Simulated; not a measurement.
# N4Cs4, a composed functional: a self-consistent calculation at fixed positions

Program: an electronic-structure code (development build), plane waves with its own PAW datasets. The cell is disordered. It was generated, and needn't be a real material.

## Input

Lengths are in Å, energies in eV and positions fractional. Keys for the starting density, mixing and convergence are left out.

```yaml
crystal:
  lattice:
    - [7.556238, 0.93466, -0.829981]
    - [0.36528, 6.616668, 1.01801]
    - [0.638274, 0.614781, 6.790945]
  atoms:
    - { symbol: "N", position: [0.582893, 0.485055, 0.111288] }
    - { symbol: "N", position: [0.385023, 0.405535, 0.324578] }
    - { symbol: "N", position: [0.653991, 0.672935, 0.831555] }
    - { symbol: "N", position: [0.497646, 0.102048, 0.502734] }
    - { symbol: Cs, position: [0.826069, 0.331637, 0.51896] }
    - { symbol: Cs, position: [0.210407, 0.85216, 0.390437] }
    - { symbol: Cs, position: [0.684712, 0.999067, 0.0992] }
    - { symbol: Cs, position: [0.083617, 0.521351, 0.971496] }
kpoints:
  mp_grid: { grid: [3, 3, 3], shift: [0.5, 0.5, 0.0] }
magnetization:
  spin_polarized: false
scf:
  occupations: { method: fermi_dirac }
  lower_state_search: "off"
hamiltonian:
  pseudopotentials: { kind: paw }
  xc: { exchange: slater, correlation: pbe }
basis:
  ecutwfc: 420
```

## Result

- Free energy: -23220.5346 eV per cell, -2902.5668 eV per atom (its zero depends on the PAW datasets)
- Energy extrapolated to zero smearing: -23220.4050 eV per cell
- Valence electrons: 56
- k-points at the start of the run: 14
- Spin: not polarised

Electrons near each atom are the smooth valence density's integral over a sphere (radii in Å: N 1.02, Cs 1.40). The spheres may overlap, only waves up to 11 Å⁻¹ are summed, and the values aren't ionic charges.

| Atom | Electrons |
|---|---|
| N 1 | 4.14 |
| N 2 | 4.16 |
| N 3 | 4.15 |
| N 4 | 4.16 |
| Cs 5 | 6.65 |
| Cs 6 | 6.65 |
| Cs 7 | 6.65 |
| Cs 8 | 6.65 |

Long-wave Fourier components of the smooth valence density, as its integral over the cell times exp(-iG·r), in electrons:

| h k l | d, Å | Re | Im |
|---|---|---|---|
| 1 0 0 | 7.555 | -7.17 | 5.70 |
| 0 0 1 | 6.634 | -0.81 | -9.30 |
| 0 1 0 | 6.414 | -6.25 | -1.28 |
| 1 1 0 | 5.340 | 0.95 | 3.02 |
| 0 1 1 | 5.317 | -9.76 | 5.12 |
| 1 0 -1 | 5.100 | 6.14 | 0.95 |
| 1 0 1 | 4.878 | -3.82 | 10.2 |
| 1 1 1 | 4.568 | -0.18 | -1.97 |
| 1 -1 0 | 4.537 | -7.10 | -1.37 |
| 1 -1 -1 | 4.157 | 8.62 | 9.69 |
| 0 1 -1 | 4.128 | -3.98 | 8.65 |
| 1 1 -1 | 3.845 | -12.5 | 10.8 |
| 2 0 0 | 3.778 | -2.39 | -8.41 |
| 2 1 0 | 3.517 | 5.44 | -4.68 |

This state isn't known to be the ground state.
